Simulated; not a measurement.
# SnRhNb, PBE: a self-consistent calculation at fixed positions

Program: an electronic-structure code (development build), plane waves with its own PAW datasets. The cell is a crystal's, with a point defect. It was generated, and needn't be a real material.

## Input

Lengths are in Å, energies in eV and positions fractional. Keys for the starting density, mixing and convergence are left out.

```yaml
crystal:
  lattice:
    - [0.045052, 3.116076, 3.156293]
    - [3.035051, 0.059821, 3.141523]
    - [3.099982, 3.166237, -0.005109]
  atoms:
    - { symbol: Sn, position: [0.22705, 0.298268, 0.287388] }
    - { symbol: Rh, position: [0.108871, 0.966979, 0.997559] }
    - { symbol: Nb, position: [0.505916, 0.489969, 0.523228] }
kpoints:
  mp_grid: { grid: [5, 5, 5], shift: [0.5, 0.0, 0.0] }
magnetization:
  spin_polarized: false
scf:
  occupations: { method: fermi_dirac }
  lower_state_search: "off"
hamiltonian:
  pseudopotentials: { kind: paw }
  xc: pbe
basis:
  ecutwfc: 420
```

## Result

- Free energy: -16977.7654 eV per cell, -5659.2551 eV per atom (its zero depends on the PAW datasets)
- Energy extrapolated to zero smearing: -16977.7204 eV per cell
- Valence electrons: 44
- k-points at the start of the run: 63
- Spin: not polarised

Electrons near each atom are the smooth valence density's integral over a sphere (radii in Å: Sn 1.40, Rh 1.40, Nb 1.40). The spheres may overlap, only waves up to 11 Å⁻¹ are summed, and the values aren't ionic charges.

| Atom | Electrons |
|---|---|
| Sn 1 | 12.89 |
| Rh 2 | 16.36 |
| Nb 3 | 11.32 |

Long-wave Fourier components of the smooth valence density, as the integral over the cell of the density times exp(-iG·r), in electrons:

| h k l | d, Å | Re | Im |
|---|---|---|---|
| 0 0 1 | 3.628 | 2.10 | -7.80 |
| 1 1 1 | 3.620 | 6.61 | 4.15 |
| 1 0 0 | 3.549 | 2.79 | -16.6 |
| 0 1 0 | 3.527 | 1.16 | -6.79 |
| 1 1 0 | 3.151 | 8.56 | -3.57 |
| 1 0 1 | 3.110 | 7.11 | -7.35 |
| 0 1 1 | 3.043 | 10.3 | 6.12 |
| 2 1 1 | 2.217 | 13.3 | -9.16 |
| 1 1 2 | 2.215 | 16.0 | -7.99 |
| 0 1 -1 | 2.210 | 17.9 | 2.02 |
| 1 0 -1 | 2.196 | 15.7 | -2.24 |
| 1 2 1 | 2.182 | 16.1 | -5.87 |
| 1 -1 0 | 2.137 | 13.9 | -3.67 |
| 1 1 -1 | 1.900 | 2.41 | -8.18 |

This state isn't known to be the ground state.
